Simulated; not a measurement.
# Li4Se8Ga4, PBE: a self-consistent calculation at fixed positions

Program: an electronic-structure code (development build), plane waves with its own PAW datasets. The cell is strained, with displaced atoms. It was generated, and needn't be a real material.

## Input

Lengths are in Å, energies in eV and positions fractional. Keys for the starting density, mixing and convergence are left out.

```yaml
crystal:
  lattice:
    - [6.872294, 0.000511, -0.001599]
    - [0.000616, 8.286128, -0.00384]
    - [-0.00153, -0.003046, 6.567836]
  atoms:
    - { symbol: Li, position: [0.408999, 0.87776, 0.128082] }
    - { symbol: Li, position: [0.589341, 0.142029, 0.623972] }
    - { symbol: Li, position: [0.073917, 0.374548, 0.619217] }
    - { symbol: Li, position: [0.923698, 0.642964, 0.114038] }
    - { symbol: Se, position: [0.906417, 0.640069, 0.501893] }
    - { symbol: Se, position: [0.084525, 0.367656, 0.005542] }
    - { symbol: Se, position: [0.605112, 0.126349, 0.006013] }
    - { symbol: Se, position: [0.389635, 0.868181, 0.503321] }
    - { symbol: Se, position: [0.082733, 0.875112, 0.961934] }
    - { symbol: Se, position: [0.946338, 0.111328, 0.476822] }
    - { symbol: Se, position: [0.430033, 0.38621, 0.492271] }
    - { symbol: Se, position: [0.582762, 0.622289, 0.979304] }
    - { symbol: Ga, position: [0.086247, 0.874313, 0.623095] }
    - { symbol: Ga, position: [0.927181, 0.124335, 0.136581] }
    - { symbol: Ga, position: [0.427643, 0.389854, 0.129907] }
    - { symbol: Ga, position: [0.555179, 0.636401, 0.622679] }
kpoints:
  mp_grid: { grid: [3, 2, 3], shift: [0.5, 0.0, 0.0] }
magnetization:
  spin_polarized: false
scf:
  occupations: { method: fermi_dirac }
  lower_state_search: "off"
hamiltonian:
  pseudopotentials: { kind: paw }
  xc: pbe
basis:
  ecutwfc: 420
```

## Result

- Free energy: -59717.0507 eV per cell, -3732.3157 eV per atom (its zero depends on the PAW datasets)
- Energy extrapolated to zero smearing: -59717.0507 eV per cell
- Valence electrons: 192
- k-points at the start of the run: 10
- Spin: not polarised

Electrons near each atom are the smooth valence density's integral over a sphere (radii in Å: Li 1.40, Se 1.40, Ga 1.40). The spheres may overlap, only waves up to 11 Å⁻¹ are summed, and the values aren't ionic charges.

| Atom | Electrons |
|---|---|
| Li 1 | 2.81 |
| Li 2 | 2.71 |
| Li 3 | 2.75 |
| Li 4 | 2.82 |
| Se 5 | 15.09 |
| Se 6 | 15.06 |
| Se 7 | 15.08 |
| Se 8 | 15.25 |
| Se 9 | 15.21 |
| Se 10 | 15.23 |
| Se 11 | 15.12 |
| Se 12 | 15.11 |
| Ga 13 | 12.47 |
| Ga 14 | 12.20 |
| Ga 15 | 12.01 |
| Ga 16 | 12.16 |

Long-wave Fourier components of the smooth valence density, as the integral over the cell of the density times exp(-iG·r), in electrons:

| h k l | d, Å | Re | Im |
|---|---|---|---|
| 0 1 0 | 8.286 | 0.90 | 3.88 |
| 1 0 0 | 6.872 | 1.89 | -3.08 |
| 0 0 1 | 6.568 | -1.43 | 0.91 |
| 1 1 0 | 5.290 | 31.8 | -2.91 |
| 1 -1 0 | 5.289 | 26.8 | 0.08 |
| 0 1 -1 | 5.149 | 22.6 | -21.0 |
| 0 1 1 | 5.145 | -25.3 | -20.3 |
| 1 0 -1 | 4.749 | -2.51 | 5.95 |
| 1 0 1 | 4.747 | 2.30 | 4.21 |
| 0 2 0 | 4.143 | -0.93 | 0.25 |
| 1 1 -1 | 4.122 | -11.7 | 8.55 |
| 1 -1 1 | 4.120 | 8.14 | 10.7 |
| 1 -1 -1 | 4.119 | -15.2 | 12.3 |
| 1 1 1 | 4.118 | 5.75 | 10.4 |

This state isn't known to be the ground state.
